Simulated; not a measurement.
# Ga8Mo24, a composed functional: a self-consistent calculation at fixed positions

Program: an electronic-structure code (development build), plane waves with its own PAW datasets. The cell is strained, with displaced atoms. It was generated, and needn't be a real material.

## Input

Lengths are in Å, energies in eV and positions fractional. Keys for the starting density, mixing and convergence are left out.

```yaml
crystal:
  lattice:
    - [9.654517, 4.712892, 0.04488]
    - [-0.246144, 9.918074, -0.207078]
    - [0.074209, -0.103539, 5.022964]
  atoms:
    - { symbol: Ga, position: [0.006075, 0.999335, 0.001] }
    - { symbol: Ga, position: [0.005548, 0.503597, 0.996392] }
    - { symbol: Ga, position: [0.488278, 0.245387, 0.976275] }
    - { symbol: Ga, position: [0.504725, 0.752353, 0.010337] }
    - { symbol: Ga, position: [0.241468, 0.124407, 0.496364] }
    - { symbol: Ga, position: [0.249764, 0.617311, 0.510093] }
    - { symbol: Ga, position: [0.73803, 0.379867, 0.484064] }
    - { symbol: Ga, position: [0.742771, 0.876594, 0.511849] }
    - { symbol: Mo, position: [0.120753, 0.443704, 0.504337] }
    - { symbol: Mo, position: [0.131991, 0.932036, 0.498347] }
    - { symbol: Mo, position: [0.627924, 0.191147, 0.490918] }
    - { symbol: Mo, position: [0.624276, 0.678045, 0.507773] }
    - { symbol: Mo, position: [0.260188, 0.232516, 0.001306] }
    - { symbol: Mo, position: [0.253817, 0.750531, 0.991183] }
    - { symbol: Mo, position: [0.750142, 0.001337, 0.01197] }
    - { symbol: Mo, position: [0.749989, 0.501255, 0.006904] }
    - { symbol: Mo, position: [0.383306, 0.304421, 0.5032] }
    - { symbol: Mo, position: [0.37044, 0.812175, 0.498314] }
    - { symbol: Mo, position: [0.879223, 0.069553, 0.492298] }
    - { symbol: Mo, position: [0.875124, 0.560656, 0.467349] }
    - { symbol: Mo, position: [0.249925, 0.002154, 0.001326] }
    - { symbol: Mo, position: [0.24675, 0.503319, 0.993807] }
    - { symbol: Mo, position: [0.749983, 0.256579, 0.978724] }
    - { symbol: Mo, position: [0.739992, 0.743657, 0.011471] }
    - { symbol: Mo, position: [0.992466, 0.260414, 0.733498] }
    - { symbol: Mo, position: [0.988908, 0.764025, 0.757098] }
    - { symbol: Mo, position: [0.508478, 0.994482, 0.752478] }
    - { symbol: Mo, position: [0.487382, 0.513687, 0.752743] }
    - { symbol: Mo, position: [0.996908, 0.246016, 0.239645] }
    - { symbol: Mo, position: [0.010284, 0.737717, 0.249157] }
    - { symbol: Mo, position: [0.495569, 0.009144, 0.251135] }
    - { symbol: Mo, position: [0.489596, 0.514626, 0.266354] }
kpoints:
  mp_grid: { grid: [2, 2, 4], shift: [0.5, 0.5, 0.5] }
magnetization:
  spin_polarized: false
scf:
  occupations: { method: cold, width: 0.078 }
  lower_state_search: "off"
hamiltonian:
  pseudopotentials: { kind: paw }
  xc: { exchange: r2scan, correlation: pbe }
basis:
  ecutwfc: 500
```

## Result

- Free energy: -149527.7719 eV per cell, -4672.7429 eV per atom (its zero depends on the PAW datasets)
- Energy extrapolated to zero smearing: -149527.7716 eV per cell
- Valence electrons: 440
- k-points at the start of the run: 8
- Spin: not polarised

Electrons near each atom are the smooth valence density's integral over a sphere (radii in Å: Ga 1.40, Mo 1.40). The spheres may overlap, only waves up to 11 Å⁻¹ are summed, and the values aren't ionic charges.

| Atom | Electrons |
|---|---|
| Ga 1 | 12.55 |
| Ga 2 | 12.57 |
| Ga 3 | 12.59 |
| Ga 4 | 12.64 |
| Ga 5 | 12.55 |
| Ga 6 | 12.63 |
| Ga 7 | 12.61 |
| Ga 8 | 12.50 |
| Mo 9 | 12.85 |
| Mo 10 | 12.96 |
| Mo 11 | 12.92 |
| Mo 12 | 12.92 |
| Mo 13 | 12.93 |
| Mo 14 | 12.89 |
| Mo 15 | 12.73 |
| Mo 16 | 12.98 |
| Mo 17 | 12.87 |
| Mo 18 | 12.97 |
| Mo 19 | 12.83 |
| Mo 20 | 12.91 |
| Mo 21 | 13.00 |
| Mo 22 | 12.83 |
| Mo 23 | 12.82 |
| Mo 24 | 12.90 |
| Mo 25 | 12.82 |
| Mo 26 | 12.78 |
| Mo 27 | 12.89 |
| Mo 28 | 12.88 |
| Mo 29 | 12.84 |
| Mo 30 | 12.81 |
| Mo 31 | 12.85 |
| Mo 32 | 12.88 |

Long-wave Fourier components of the smooth valence density, as its integral over the cell times exp(-iG·r), in electrons:

| h k l | d, Å | Re | Im |
|---|---|---|---|
| 1 0 0 | 9.765 | -2.47 | -2.15 |
| 0 1 0 | 9.012 | -0.95 | 1.81 |
| 1 1 0 | 8.662 | 0.72 | -3.63 |
| 1 -1 0 | 5.567 | -2.10 | -0.46 |
| 2 1 0 | 5.322 | 4.47 | -2.07 |
| 0 0 1 | 5.018 | -0.68 | -1.08 |
| 1 2 0 | 4.951 | -0.86 | 1.09 |
| 2 0 0 | 4.883 | 0.10 | -0.27 |
| 1 0 1 | 4.516 | 2.59 | -3.57 |
| 0 2 0 | 4.506 | 1.66 | -9.05 |
| 0 1 -1 | 4.480 | 2.12 | 1.16 |
| 1 0 -1 | 4.413 | -1.41 | 1.50 |
| 1 1 -1 | 4.386 | 0.09 | -2.16 |
| 2 2 0 | 4.331 | -0.01 | -5.20 |

This state isn't known to be the ground state.
